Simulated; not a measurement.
# Al2HgS4, a composed functional: a self-consistent calculation at fixed positions

Program: an electronic-structure code (development build), plane waves with its own PAW datasets. The cell is strained, with displaced atoms. It was generated, and needn't be a real material.

## Input

Lengths are in Å, energies in eV and positions fractional. Keys for the starting density, mixing and convergence are left out.

```yaml
crystal:
  lattice:
    - [0.000521, 5.572431, -0.001578]
    - [5.57066, 0.000521, 0.003109]
    - [2.782684, 2.787951, -5.203157]
  atoms:
    - { symbol: Al, position: [0.499451, 0.500564, 0.996034] }
    - { symbol: Hg, position: [0.99629, 0.003331, 0.997214] }
    - { symbol: Al, position: [0.750179, 0.249485, 0.497843] }
    - { symbol: S, position: [0.396468, 0.420423, 0.722445] }
    - { symbol: S, position: [0.581767, 0.12404, 0.27816] }
    - { symbol: S, position: [0.887719, 0.867012, 0.714545] }
    - { symbol: S, position: [0.141892, 0.600381, 0.27951] }
kpoints:
  mp_grid: { grid: [2, 2, 2], shift: [0, 0, 0] }
magnetization:
  spin_polarized: false
scf:
  occupations: { method: gaussian, width: 0.0688 }
hamiltonian:
  pseudopotentials: { kind: paw }
  xc: { preset: r2scan0, exx: 0.257 }
basis:
  ecutwfc: 500
```

## Result

The hybrid ran on the mesh above. Its free energy and density were then corrected to a 4×4×4 mesh, by adding the change that an r2SCAN run showed between the two meshes.

- Free energy: -18534.5740 eV per cell, -2647.7963 eV per atom (its zero depends on the PAW datasets)
- Valence electrons: 50
- k-points at the start of the run: 8
- Spin: not polarised

Electrons near each atom are the smooth valence density's integral over a sphere (radii in Å: Al 1.40, Hg 1.40, S 1.32). The spheres may overlap, only waves up to 11 Å⁻¹ are summed, and the values aren't ionic charges.

| Atom | Electrons |
|---|---|
| Al 1 | 2.21 |
| Hg 2 | 18.55 |
| Al 3 | 2.14 |
| S 4 | 5.39 |
| S 5 | 5.40 |
| S 6 | 5.38 |
| S 7 | 5.37 |

Long-wave Fourier components of the smooth valence density, as its integral over the cell times exp(-iG·r), in electrons:

| h k l | d, Å | Re | Im |
|---|---|---|---|
| 0 0 1 | 5.204 | 13.3 | 0.27 |
| 1 0 1 | 4.914 | 13.6 | 0.17 |
| 0 1 0 | 4.914 | 13.6 | -1.09 |
| 1 0 0 | 4.912 | 13.7 | 0.70 |
| 0 1 1 | 4.909 | 13.4 | 0.52 |
| 1 1 1 | 3.940 | 15.0 | 0.38 |
| 1 -1 0 | 3.939 | 15.0 | 0.74 |
| 1 -1 1 | 3.143 | 13.8 | 11.9 |
| 1 1 0 | 3.142 | 14.3 | 11.2 |
| 1 1 2 | 3.141 | 13.8 | -10.6 |
| 1 -1 -1 | 3.139 | 13.9 | -10.7 |
| 0 1 -1 | 2.946 | 13.0 | -0.09 |
| 1 0 2 | 2.946 | 13.2 | 1.24 |
| 1 0 -1 | 2.944 | 12.8 | -0.64 |

This state isn't known to be the ground state.
